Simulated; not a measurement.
# BaEr2NiO5, a composed functional: a self-consistent calculation at fixed positions

Program: an electronic-structure code (development build), plane waves with its own PAW datasets. The cell is a known structure type with other elements put in, at an estimated volume. It was generated, and needn't be a real material.

## Input

Lengths are in Å, energies in eV and positions fractional. Keys for the starting density, mixing and convergence are left out.

```yaml
crystal:
  lattice:
    - [0.0, 5.815585, 0.0]
    - [3.7635, 0.0, 0.0]
    - [1.88175, 2.907792, -5.755615]
  atoms:
    - { symbol: Ba, position: [0.0, 0.0, 0.0] }
    - { symbol: Er, position: [0.7038, 0.2038, 0.5924] }
    - { symbol: Er, position: [0.2962, 0.7962, 0.4076] }
    - { symbol: Ni, position: [0.5, 0.5, 0.0] }
    - { symbol: O, position: [0.5, 0.0, 0.0] }
    - { symbol: O, position: [0.107, 0.348, 0.304] }
    - { symbol: O, position: [0.589, 0.348, 0.304] }
    - { symbol: O, position: [0.893, 0.652, 0.696] }
    - { symbol: O, position: [0.411, 0.652, 0.696] }
kpoints:
  mp_grid: { grid: [4, 5, 3], shift: [0.0, 0.0, 0.5] }
magnetization:
  spin_polarized: false
scf:
  occupations: { method: methfessel_paxton, width: 0.155 }
hamiltonian:
  pseudopotentials: { kind: paw }
  xc: { exchange: r2scan, correlation: pbesol }
basis:
  ecutwfc: 500
```

## Result

- Free energy: -38901.3588 eV per cell, -4322.3732 eV per atom (its zero depends on the PAW datasets)
- Energy extrapolated to zero smearing: -38901.3618 eV per cell
- Valence electrons: 102
- k-points at the start of the run: 31 (the crystal's symmetry wasn't imposed)
- Spin: not polarised

Electrons near each atom are the smooth valence density's integral over a sphere (radii in Å: Ba 1.40, Er 1.40, Ni 1.38, O 0.95). The spheres may overlap, only waves up to 11 Å⁻¹ are summed, and the values aren't ionic charges.

| Atom | Electrons |
|---|---|
| Ba 1 | 7.34 |
| Er 2 | 20.03 |
| Er 3 | 20.03 |
| Ni 4 | 17.89 |
| O 5 | 5.80 |
| O 6 | 5.69 |
| O 7 | 5.69 |
| O 8 | 5.69 |
| O 9 | 5.69 |

Long-wave Fourier components of the smooth valence density, as its integral over the cell times exp(-iG·r), in electrons:

| h k l | d, Å | Re | Im |
|---|---|---|---|
| 0 0 1 | 5.756 | -10.3 | 0.00 |
| 1 0 0 | 5.191 | -26.4 | 0.00 |
| 1 0 1 | 5.191 | -26.4 | 0.00 |
| 0 1 0 | 3.577 | -7.51 | 0.00 |
| 0 1 1 | 3.577 | -7.51 | 0.00 |
| 1 0 -1 | 3.203 | 9.34 | -0.01 |
| 1 0 2 | 3.203 | 9.34 | -0.01 |
| 1 1 1 | 3.160 | -16.1 | 0.00 |
| 1 -1 0 | 3.160 | -16.1 | 0.00 |
| 2 0 1 | 2.908 | 31.4 | 0.00 |
| 0 0 2 | 2.878 | 18.2 | 0.00 |
| 1 1 0 | 2.770 | 34.3 | -0.01 |
| 1 -1 -1 | 2.770 | 34.3 | -0.01 |
| 1 1 2 | 2.770 | 34.3 | -0.01 |

This state isn't known to be the ground state.
